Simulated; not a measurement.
# KTbS2, PBE: a self-consistent calculation at fixed positions

Program: an electronic-structure code (development build), plane waves with its own PAW datasets. The cell matches entry 2020011 of the Crystallography Open Database, at 0.961 times its volume per atom.

## Input

Lengths are in Å, energies in eV and positions fractional. Keys for the starting density, mixing and convergence are left out.

```yaml
crystal:
  lattice:
    - [1.99938902, 1.15434952, 7.1986491]
    - [-1.99938902, 1.15434952, 7.1986491]
    - [0.0, -2.30869903, 7.1986491]
  atoms:
    - { symbol: K, position: [0.0, 0.0, 0.0] }
    - { symbol: Tb, position: [0.5, 0.5, 0.5] }
    - { symbol: S, position: [0.23463, 0.23463, 0.23463] }
    - { symbol: S, position: [0.76537, 0.76537, 0.76537] }
kpoints:
  mp_grid: { grid: [5, 5, 5], shift: [0.0, 0.0, 0.0] }
magnetization:
  spin_polarized: false
scf:
  occupations: { method: fermi_dirac }
  lower_state_search: "off"
hamiltonian:
  pseudopotentials: { kind: paw }
  xc: pbe
basis:
  ecutwfc: 420
```

## Result

- Free energy: -13287.5978 eV per cell, -3321.8995 eV per atom (its zero depends on the PAW datasets)
- Energy extrapolated to zero smearing: -13287.2024 eV per cell
- Valence electrons: 40
- k-points at the start of the run: 19
- Spin: not polarised

Electrons near each atom are the smooth valence density's integral over a sphere (radii in Å: K 1.40, Tb 1.40, S 1.32). The spheres may overlap, only waves up to 11 Å⁻¹ are summed, and the values aren't ionic charges.

| Atom | Electrons |
|---|---|
| K 1 | 7.88 |
| Tb 2 | 16.86 |
| S 3 | 5.38 |
| S 4 | 5.38 |

Long-wave Fourier components of the smooth valence density, as its integral over the cell times exp(-iG·r), in electrons:

| h k l | d, Å | Re | Im |
|---|---|---|---|
| 1 1 1 | 7.199 | -12.2 | 0.00 |
| 2 2 2 | 3.599 | 13.1 | 0.00 |
| 0 0 1 | 3.419 | -6.40 | 0.00 |
| 0 1 0 | 3.419 | -6.40 | 0.00 |
| 1 0 0 | 3.419 | -6.40 | 0.00 |
| 1 1 0 | 3.298 | 11.8 | 0.00 |
| 1 0 1 | 3.298 | 11.8 | 0.00 |
| 0 1 1 | 3.298 | 11.8 | 0.00 |
| 1 1 2 | 2.915 | 21.0 | 0.00 |
| 2 1 1 | 2.915 | 21.0 | 0.00 |
| 1 2 1 | 2.915 | 21.0 | 0.00 |
| 2 1 2 | 2.702 | -4.08 | 0.00 |
| 2 2 1 | 2.702 | -4.08 | 0.00 |
| 1 2 2 | 2.702 | -4.08 | 0.00 |

This state isn't known to be the ground state.
